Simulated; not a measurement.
# Be8Fe4, revPBE: a self-consistent calculation at fixed positions

Program: an electronic-structure code (development build), plane waves with its own PAW datasets. The cell is a slab in vacuum. It was generated, and needn't be a real material.

## Input

Lengths are in Å, energies in eV and positions fractional. Keys for the starting density, mixing and convergence are left out.

```yaml
crystal:
  lattice:
    - [4.322223, 0.0, 0.0]
    - [0.021836, -7.02507, 0.0]
    - [0.0, 0.0, 14.039178]
  atoms:
    - { symbol: Be, position: [0.66038, 0.251184, 0.096495] }
    - { symbol: Be, position: [0.897162, 0.769613, 0.161334] }
    - { symbol: Be, position: [0.861194, 0.237119, 0.241884] }
    - { symbol: Be, position: [0.114974, 0.749043, 0.017961] }
    - { symbol: Be, position: [0.390077, 0.25098, 0.239237] }
    - { symbol: Be, position: [0.381236, 0.754332, 0.150778] }
    - { symbol: Be, position: [0.638394, 0.003557, 0.203201] }
    - { symbol: Be, position: [0.675561, 0.51687, 0.209196] }
    - { symbol: Fe, position: [0.110828, 0.053928, 0.115657] }
    - { symbol: Fe, position: [0.641744, 0.566405, 0.03506] }
    - { symbol: Fe, position: [0.116949, 0.418102, 0.108757] }
    - { symbol: Fe, position: [0.634671, 0.901235, 0.018797] }
kpoints:
  mp_grid: { grid: [4, 3, 1], shift: [0.0, 0.0, 0.0] }
magnetization:
  spin_polarized: false
scf:
  occupations: { method: fermi_dirac }
  lower_state_search: "off"
hamiltonian:
  pseudopotentials: { kind: paw }
  xc: revpbe
basis:
  ecutwfc: 420
```

## Result

- Free energy: -18673.1162 eV per cell, -1556.0930 eV per atom (its zero depends on the PAW datasets)
- Energy extrapolated to zero smearing: -18672.8045 eV per cell
- Valence electrons: 80
- k-points at the start of the run: 7
- Spin: not polarised

Electrons near each atom are the smooth valence density's integral over a sphere (radii in Å: Be 1.31, Fe 1.40). The spheres may overlap, only waves up to 11 Å⁻¹ are summed, and the values aren't ionic charges.

| Atom | Electrons |
|---|---|
| Be 1 | 1.97 |
| Be 2 | 2.18 |
| Be 3 | 2.05 |
| Be 4 | 1.86 |
| Be 5 | 1.91 |
| Be 6 | 2.12 |
| Be 7 | 2.07 |
| Be 8 | 1.83 |
| Fe 9 | 15.62 |
| Fe 10 | 15.57 |
| Fe 11 | 15.54 |
| Fe 12 | 15.46 |

Long-wave Fourier components of the smooth valence density, as its integral over the cell times exp(-iG·r), in electrons:

| h k l | d, Å | Re | Im |
|---|---|---|---|
| 0 0 1 | 14.039 | 61.7 | -37.5 |
| 0 1 0 | 7.025 | -0.06 | 2.60 |
| 0 0 2 | 7.020 | 27.7 | -46.3 |
| 0 1 1 | 6.282 | -7.14 | 6.81 |
| 0 1 -1 | 6.282 | 5.84 | 6.73 |
| 0 1 2 | 4.965 | -7.46 | 14.6 |
| 0 1 -2 | 4.965 | 4.19 | 12.0 |
| 0 0 3 | 4.680 | 5.44 | -34.9 |
| 1 0 0 | 4.322 | 2.02 | 4.97 |
| 1 0 1 | 4.131 | -6.98 | -1.64 |
| 1 0 -1 | 4.131 | 4.03 | 15.7 |
| 0 1 3 | 3.895 | -3.02 | 19.9 |
| 0 1 -3 | 3.895 | -0.03 | 12.7 |
| 1 1 0 | 3.686 | -13.5 | -16.3 |

This state isn't known to be the ground state.
